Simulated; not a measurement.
# Al2LuGe2, r2SCAN: a self-consistent calculation at fixed positions

Program: an electronic-structure code (development build), plane waves with its own PAW datasets. The cell is a slab in vacuum. It was generated, and needn't be a real material.

## Input

Lengths are in Å, energies in eV and positions fractional. Keys for the starting density, mixing and convergence are left out.

```yaml
crystal:
  lattice:
    - [4.136839, 0.0, 0.0]
    - [-0.272667, 6.373748, 0.0]
    - [0.0, 0.0, 14.435563]
  atoms:
    - { symbol: Al, position: [0.57445, 0.6509, 0.038203] }
    - { symbol: Al, position: [0.081787, 0.340021, 0.120851] }
    - { symbol: Lu, position: [0.608134, 0.983462, 0.207999] }
    - { symbol: Ge, position: [0.585612, 0.228285, 0.040157] }
    - { symbol: Ge, position: [0.106494, 0.721765, 0.125964] }
kpoints:
  mp_grid: { grid: [4, 3, 1], shift: [0.5, 0.5, 0.0] }
magnetization:
  spin_polarized: false
scf:
  occupations: { method: fermi_dirac, width: 0.036 }
  lower_state_search: "off"
hamiltonian:
  pseudopotentials: { kind: paw }
  xc: r2scan
basis:
  ecutwfc: 500
```

## Result

- Free energy: -24427.7801 eV per cell, -4885.5560 eV per atom (its zero depends on the PAW datasets)
- Energy extrapolated to zero smearing: -24427.7776 eV per cell
- Valence electrons: 59
- k-points at the start of the run: 6
- Spin: not polarised

Electrons near each atom are the smooth valence density's integral over a sphere (radii in Å: Al 1.40, Lu 1.40, Ge 1.40). The spheres may overlap, only waves up to 11 Å⁻¹ are summed, and the values aren't ionic charges.

| Atom | Electrons |
|---|---|
| Al 1 | 1.97 |
| Al 2 | 2.14 |
| Lu 3 | 22.70 |
| Ge 4 | 12.94 |
| Ge 5 | 13.17 |

Long-wave Fourier components of the smooth valence density, as its integral over the cell times exp(-iG·r), in electrons:

| h k l | d, Å | Re | Im |
|---|---|---|---|
| 0 0 1 | 14.436 | 34.2 | -39.3 |
| 0 0 2 | 7.218 | -6.51 | -34.3 |
| 0 1 0 | 6.374 | 19.4 | 2.02 |
| 0 1 1 | 5.831 | 11.2 | -21.4 |
| 0 1 -1 | 5.831 | -3.01 | 16.4 |
| 0 0 3 | 4.812 | -15.0 | -3.98 |
| 0 1 2 | 4.778 | -10.8 | -19.4 |
| 0 1 -2 | 4.778 | -23.7 | -3.26 |
| 1 0 0 | 4.133 | -16.0 | 11.0 |
| 1 0 1 | 3.973 | 0.64 | 14.2 |
| 1 0 -1 | 3.973 | -15.3 | -6.28 |
| 0 1 3 | 3.840 | -12.9 | -1.35 |
| 0 1 -3 | 3.840 | -10.0 | -30.6 |
| 0 0 4 | 3.609 | 3.76 | 6.99 |

This state isn't known to be the ground state.
